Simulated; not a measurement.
# Lu4Ba3S9, revPBE: a self-consistent calculation at fixed positions

Program: an electronic-structure code (development build), plane waves with its own PAW datasets. The cell is a known structure type with other elements put in, at an estimated volume. It was generated, and needn't be a real material.

## Input

Lengths are in Å, energies in eV and positions fractional. Keys for the starting density, mixing and convergence are left out.

```yaml
crystal:
  lattice:
    - [3.412459, 5.910549, 0.0]
    - [-3.412459, 5.910549, 0.0]
    - [0.0, -3.940366, 9.338707]
  atoms:
    - { symbol: Lu, position: [0.4373, 0.4373, 0.3119] }
    - { symbol: Ba, position: [0.0, 0.0, 0.0] }
    - { symbol: Lu, position: [0.868, 0.868, 0.604] }
    - { symbol: Ba, position: [0.1747, 0.1747, 0.5241] }
    - { symbol: Lu, position: [0.7331, 0.7331, 0.1993] }
    - { symbol: Lu, position: [0.3178, 0.3178, 0.9534] }
    - { symbol: Ba, position: [0.5868, 0.5868, 0.7604] }
    - { symbol: S, position: [0.146, 0.032, 0.771] }
    - { symbol: S, position: [0.593, 0.146, 0.771] }
    - { symbol: S, position: [0.032, 0.593, 0.771] }
    - { symbol: S, position: [0.112, 0.592, 0.417] }
    - { symbol: S, position: [0.713, 0.112, 0.417] }
    - { symbol: S, position: [0.592, 0.713, 0.417] }
    - { symbol: S, position: [0.056, 0.476, 0.108] }
    - { symbol: S, position: [0.576, 0.056, 0.108] }
    - { symbol: S, position: [0.476, 0.576, 0.108] }
kpoints:
  mp_grid: { grid: [3, 3, 2], shift: [0.0, 0.0, 0.0] }
magnetization:
  spin_polarized: false
scf:
  occupations: { method: fermi_dirac, width: 0.1243 }
  lower_state_search: "off"
hamiltonian:
  pseudopotentials: { kind: paw }
  xc: revpbe
basis:
  ecutwfc: 420
```

## Result

- Free energy: -85001.2771 eV per cell, -5312.5798 eV per atom (its zero depends on the PAW datasets)
- Energy extrapolated to zero smearing: -85001.2770 eV per cell
- Valence electrons: 184
- k-points at the start of the run: 10
- Spin: not polarised

Electrons near each atom are the smooth valence density's integral over a sphere (radii in Å: Lu 1.40, Ba 1.40, S 1.32). The spheres may overlap, only waves up to 11 Å⁻¹ are summed, and the values aren't ionic charges.

| Atom | Electrons |
|---|---|
| Lu 1 | 23.34 |
| Ba 2 | 7.44 |
| Lu 3 | 23.18 |
| Ba 4 | 7.39 |
| Lu 5 | 23.52 |
| Lu 6 | 23.35 |
| Ba 7 | 7.37 |
| S 8 | 5.54 |
| S 9 | 5.54 |
| S 10 | 5.54 |
| S 11 | 5.58 |
| S 12 | 5.58 |
| S 13 | 5.58 |
| S 14 | 5.73 |
| S 15 | 5.73 |
| S 16 | 5.73 |

Long-wave Fourier components of the smooth valence density, as its integral over the cell times exp(-iG·r), in electrons:

| h k l | d, Å | Re | Im |
|---|---|---|---|
| 0 0 1 | 9.339 | 3.68 | -15.4 |
| 0 1 0 | 5.783 | -15.1 | 8.95 |
| 1 0 0 | 5.783 | -15.1 | 8.95 |
| 1 1 -1 | 5.783 | -15.1 | -8.95 |
| 0 1 -1 | 5.446 | -22.1 | -48.6 |
| 1 0 -1 | 5.446 | -22.1 | -48.6 |
| 1 1 0 | 5.446 | -22.1 | 48.6 |
| 0 0 2 | 4.669 | -6.15 | -5.37 |
| 0 1 1 | 4.517 | -1.45 | 8.82 |
| 1 0 1 | 4.517 | -1.45 | 8.82 |
| 1 1 -2 | 4.517 | -1.45 | -8.82 |
| 0 1 -2 | 4.066 | -17.6 | 1.44 |
| 1 0 -2 | 4.066 | -17.6 | 1.44 |
| 1 1 1 | 4.066 | -17.6 | -1.44 |

This state isn't known to be the ground state.
